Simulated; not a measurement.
# CoS3Mg2, r2SCAN +U: a self-consistent calculation at fixed positions

Program: an electronic-structure code (development build), plane waves with its own PAW datasets. The cell is a stack of two films. It was generated, and needn't be a real material.

## Input

Lengths are in Å, energies in eV and positions fractional. Keys for the starting density, mixing and convergence are left out.

```yaml
crystal:
  lattice:
    - [3.554877, 0.017989, -0.044377]
    - [1.76186, -3.220688, -0.063379]
    - [-0.115486, 0.123774, 9.527778]
  atoms:
    - { symbol: Co, position: [0.825391, 0.254493, 0.123051] }
    - { symbol: S, position: [0.161525, 0.553369, 0.185366] }
    - { symbol: Mg, position: [0.372614, 0.9635, 0.440659] }
    - { symbol: Mg, position: [0.066525, 0.624404, 0.766835] }
    - { symbol: S, position: [0.736035, 0.260519, 0.603296] }
    - { symbol: S, position: [0.395962, 0.974175, 0.891486] }
kpoints:
  mp_grid: { grid: [6, 6, 2], shift: [0.0, 0.0, 0.5] }
magnetization:
  spin_polarized: false
scf:
  occupations: { method: gaussian, width: 0.0888 }
  lower_state_search: "off"
hamiltonian:
  pseudopotentials: { kind: paw }
  xc: r2scan
  hubbard:
    projectors: all-electron-ortho-atomic
    sites: [{ species: Co, l: d, u_eff: 1.64 }]
basis:
  ecutwfc: 500
```

## Result

- Free energy: -11704.9536 eV per cell, -1950.8256 eV per atom (its zero depends on the PAW datasets)
- Energy extrapolated to zero smearing: -11704.9486 eV per cell
- Valence electrons: 55
- k-points at the start of the run: 36
- Spin: not polarised

Electrons near each atom are the smooth valence density's integral over a sphere (radii in Å: Co 1.39, S 1.32, Mg 1.40). The spheres may overlap, only waves up to 11 Å⁻¹ are summed, and the values aren't ionic charges.

| Atom | Electrons |
|---|---|
| Co 1 | 16.82 |
| S 2 | 5.63 |
| Mg 3 | 8.74 |
| Mg 4 | 9.20 |
| S 5 | 5.47 |
| S 6 | 5.41 |

Eigenvalues of the Hubbard occupation matrices (for one spin):

- Co 1 3d: 0.43 0.64 0.93 0.95 0.97

Long-wave Fourier components of the smooth valence density, as its integral over the cell times exp(-iG·r), in electrons:

| h k l | d, Å | Re | Im |
|---|---|---|---|
| 0 0 1 | 9.523 | 6.07 | -3.61 |
| 0 0 2 | 4.762 | -2.62 | -10.5 |
| 0 1 0 | 3.229 | 1.45 | -7.82 |
| 0 0 3 | 3.174 | -17.4 | -16.2 |
| 1 0 0 | 3.127 | 6.47 | 2.08 |
| 1 1 0 | 3.100 | 5.28 | -4.84 |
| 0 1 -1 | 3.082 | 5.13 | -3.83 |
| 0 1 1 | 3.034 | -17.1 | -10.3 |
| 1 0 -1 | 2.979 | 2.14 | 6.74 |
| 1 1 -1 | 2.978 | 16.6 | 9.41 |
| 1 0 1 | 2.963 | 14.7 | 9.55 |
| 1 1 1 | 2.919 | -2.22 | -6.54 |
| 0 1 -2 | 2.705 | 27.1 | -12.2 |
| 0 1 2 | 2.641 | -4.49 | 2.52 |

This state isn't known to be the ground state.
